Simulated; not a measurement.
# Ir2Mn4, PBEsol with spin-orbit coupling: a self-consistent calculation at fixed positions

Program: an electronic-structure code (development build), plane waves with its own PAW datasets. The cell is a known structure type with other elements put in, at an estimated volume. It was generated, and needn't be a real material.

## Input

Lengths are in Å, energies in eV and positions fractional. Keys for the starting density, mixing and convergence are left out.

```yaml
crystal:
  lattice:
    - [0.0, 3.390742, 3.390742]
    - [3.390742, 0.0, 3.390742]
    - [3.390742, 3.390742, 0.0]
  atoms:
    - { symbol: Ir, position: [0.0, 0.0, 0.0] }
    - { symbol: Ir, position: [0.25, 0.25, 0.25] }
    - { symbol: Mn, position: [0.625, 0.625, 0.625] }
    - { symbol: Mn, position: [0.125, 0.625, 0.625] }
    - { symbol: Mn, position: [0.625, 0.625, 0.125] }
    - { symbol: Mn, position: [0.625, 0.125, 0.625] }
kpoints:
  mp_grid: { grid: [5, 5, 5], shift: [0.0, 0.0, 0.0] }
magnetization:
  noncollinear: true
  spin_orbit: true
scf:
  occupations: { method: cold, width: 0.0601 }
hamiltonian:
  pseudopotentials: { kind: paw_fr }
  xc: pbesol
basis:
  ecutwfc: 420
```

## Result

- Free energy: -39135.4626 eV per cell, -6522.5771 eV per atom (its zero depends on the PAW datasets)
- Energy extrapolated to zero smearing: -39135.4585 eV per cell
- Valence electrons: 94
- k-points at the start of the run: 10
- Spin: spinor wavefunctions, with every site's spin moment under 0.01 μB

Electrons near each atom are the smooth valence density's integral over a sphere (radii in Å: Ir 1.40, Mn 1.40). The spheres may overlap, only waves up to 11 Å⁻¹ are summed, and the values aren't ionic charges.

| Atom | Electrons |
|---|---|
| Ir 1 | 15.83 |
| Ir 2 | 15.83 |
| Mn 3 | 15.07 |
| Mn 4 | 15.07 |
| Mn 5 | 15.07 |
| Mn 6 | 15.07 |

Long-wave Fourier components of the smooth valence density, as its integral over the cell times exp(-iG·r), in electrons:

| h k l | d, Å | Re | Im |
|---|---|---|---|
| 0 0 1 | 3.915 | -4.66 | 4.66 |
| 0 1 0 | 3.915 | -4.66 | 4.66 |
| 1 0 0 | 3.915 | -4.66 | 4.66 |
| 1 1 1 | 3.915 | -4.66 | -4.66 |
| 0 1 -1 | 2.398 | 15.2 | 0.00 |
| 1 0 -1 | 2.398 | 15.2 | 0.00 |
| 1 1 2 | 2.398 | 15.2 | 0.00 |
| 1 2 1 | 2.398 | 15.2 | 0.00 |
| 1 -1 0 | 2.398 | 15.2 | 0.00 |
| 2 1 1 | 2.398 | 15.2 | 0.00 |
| 0 1 2 | 2.045 | 16.5 | 16.5 |
| 0 2 1 | 2.045 | 16.5 | 16.5 |
| 1 0 2 | 2.045 | 16.5 | 16.5 |
| 1 1 -1 | 2.045 | 16.5 | -16.5 |

A later search on this cell and these settings reached a state 86 meV per atom lower, so the state above isn't the ground state.
